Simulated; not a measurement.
# SrO6GeTe, r2SCAN: a self-consistent calculation at fixed positions

Program: an electronic-structure code (development build), plane waves with its own PAW datasets. The cell is strained, with displaced atoms. It was generated, and needn't be a real material.

## Input

Lengths are in Å, energies in eV and positions fractional. Keys for the starting density, mixing and convergence are left out.

```yaml
crystal:
  lattice:
    - [2.58503, 4.365433, 0.043939]
    - [-2.599047, 4.373526, 0.044043]
    - [-0.000111, 0.054189, 5.411323]
  atoms:
    - { symbol: Sr, position: [0.01976, 0.98422, 0.997549] }
    - { symbol: O, position: [0.382339, 0.619703, 0.308157] }
    - { symbol: O, position: [0.980412, 0.381533, 0.305973] }
    - { symbol: O, position: [0.609146, 0.015184, 0.293342] }
    - { symbol: O, position: [0.997368, 0.607964, 0.703573] }
    - { symbol: O, position: [0.627493, 0.373675, 0.699379] }
    - { symbol: O, position: [0.3876, 0.977921, 0.689409] }
    - { symbol: Ge, position: [0.700209, 0.652398, 0.49259] }
    - { symbol: Te, position: [0.341084, 0.309549, 0.49546] }
kpoints:
  mp_grid: { grid: [4, 4, 4], shift: [0.5, 0.0, 0.5] }
magnetization:
  spin_polarized: false
scf:
  occupations: { method: gaussian, width: 0.1296 }
  lower_state_search: "off"
hamiltonian:
  pseudopotentials: { kind: paw }
  xc: r2scan
basis:
  ecutwfc: 500
```

## Result

- Free energy: -18265.8263 eV per cell, -2029.5363 eV per atom (its zero depends on the PAW datasets)
- Energy extrapolated to zero smearing: -18265.8263 eV per cell
- Valence electrons: 76
- k-points at the start of the run: 32
- Spin: not polarised

Electrons near each atom are the smooth valence density's integral over a sphere (radii in Å: Sr 1.40, O 0.95, Ge 1.40, Te 1.40). The spheres may overlap, only waves up to 11 Å⁻¹ are summed, and the values aren't ionic charges.

| Atom | Electrons |
|---|---|
| Sr 1 | 8.00 |
| O 2 | 5.77 |
| O 3 | 5.85 |
| O 4 | 5.86 |
| O 5 | 5.79 |
| O 6 | 5.76 |
| O 7 | 5.82 |
| Ge 8 | 14.50 |
| Te 9 | 15.27 |

Long-wave Fourier components of the smooth valence density, as the integral over the cell of the density times exp(-iG·r), in electrons:

| h k l | d, Å | Re | Im |
|---|---|---|---|
| 0 0 1 | 5.410 | -28.2 | -0.76 |
| 0 1 0 | 4.465 | -9.33 | -1.31 |
| 1 0 0 | 4.452 | -8.50 | 0.88 |
| 1 1 0 | 4.369 | -11.1 | -0.75 |
| 0 1 1 | 3.461 | 15.9 | 1.77 |
| 1 0 1 | 3.455 | 15.8 | -0.74 |
| 1 1 1 | 3.433 | 18.5 | 0.85 |
| 0 1 -1 | 3.426 | 16.9 | 1.57 |
| 1 0 -1 | 3.421 | 15.3 | -2.44 |
| 1 1 -1 | 3.366 | 17.9 | 0.49 |
| 0 0 2 | 2.705 | 1.53 | 1.41 |
| 1 -1 0 | 2.592 | 6.83 | -5.20 |
| 1 2 0 | 2.543 | 10.2 | 1.76 |
| 2 1 0 | 2.536 | 9.04 | -3.68 |

This state isn't known to be the ground state.
